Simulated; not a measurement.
# P2S2U2, HSE06: a self-consistent calculation at fixed positions

Program: an electronic-structure code (development build), plane waves with its own PAW datasets. The cell matches entry 9008344 of the Crystallography Open Database, at 1.041 times its volume per atom.

## Input

Lengths are in Å, energies in eV and positions fractional. Keys for the starting density, mixing and convergence are left out.

```yaml
crystal:
  lattice:
    - [3.864242, 0.0, 0.0]
    - [0.0, 3.864242, 0.0]
    - [0.0, 0.0, 8.088255]
  atoms:
    - { symbol: P, position: [0.0, 0.0, 0.0] }
    - { symbol: P, position: [0.5, 0.5, 0.0] }
    - { symbol: S, position: [0.5, 0.0, 0.65] }
    - { symbol: S, position: [0.0, 0.5, 0.35] }
    - { symbol: U, position: [0.5, 0.0, 0.265] }
    - { symbol: U, position: [0.0, 0.5, 0.735] }
kpoints:
  mp_grid: { grid: [3, 3, 1], shift: [0, 0, 0] }
magnetization:
  spin_polarized: false
scf:
  occupations: { method: fermi_dirac, width: 0.1415 }
hamiltonian:
  pseudopotentials: { kind: paw }
  xc: hse06
basis:
  ecutwfc: 420
```

## Result

The hybrid ran on the mesh above. Its free energy and density were then corrected to a 5×5×3 mesh, by adding the change that a PBE run showed between the two meshes.

- Free energy: -31503.8375 eV per cell, -5250.6396 eV per atom (its zero depends on the PAW datasets)
- Valence electrons: 50
- Spin: not polarised

Electrons near each atom are the smooth valence density's integral over a sphere (radii in Å: P 1.39, S 1.32, U 1.40). The spheres may overlap, only waves up to 11 Å⁻¹ are summed, and the values aren't ionic charges.

| Atom | Electrons |
|---|---|
| P 1 | 4.56 |
| P 2 | 4.56 |
| S 3 | 5.47 |
| S 4 | 5.47 |
| U 5 | 10.81 |
| U 6 | 10.81 |

Long-wave Fourier components of the smooth valence density, as the integral over the cell of the density times exp(-iG·r), in electrons:

| h k l | d, Å | Re | Im |
|---|---|---|---|
| 0 0 1 | 8.088 | 0.22 | 0.00 |
| 0 0 2 | 4.044 | -12.5 | 0.00 |
| 0 1 1 | 3.487 | 0.00 | -8.09 |
| 0 1 -1 | 3.487 | 0.00 | 8.09 |
| 1 0 1 | 3.487 | 0.00 | 8.09 |
| 1 0 -1 | 3.487 | 0.00 | -8.09 |
| 0 1 2 | 2.794 | 0.00 | -2.77 |
| 0 1 -2 | 2.794 | 0.00 | 2.77 |
| 1 0 2 | 2.794 | 0.00 | 2.77 |
| 1 0 -2 | 2.794 | 0.00 | -2.77 |
| 1 1 0 | 2.732 | -10.6 | 0.00 |
| 1 -1 0 | 2.732 | -10.6 | 0.00 |
| 0 0 3 | 2.696 | 8.95 | 0.00 |
| 1 1 1 | 2.589 | 5.44 | 0.00 |

A later search on this cell and these settings reached a state 65 meV per atom lower, so the state above isn't the ground state.
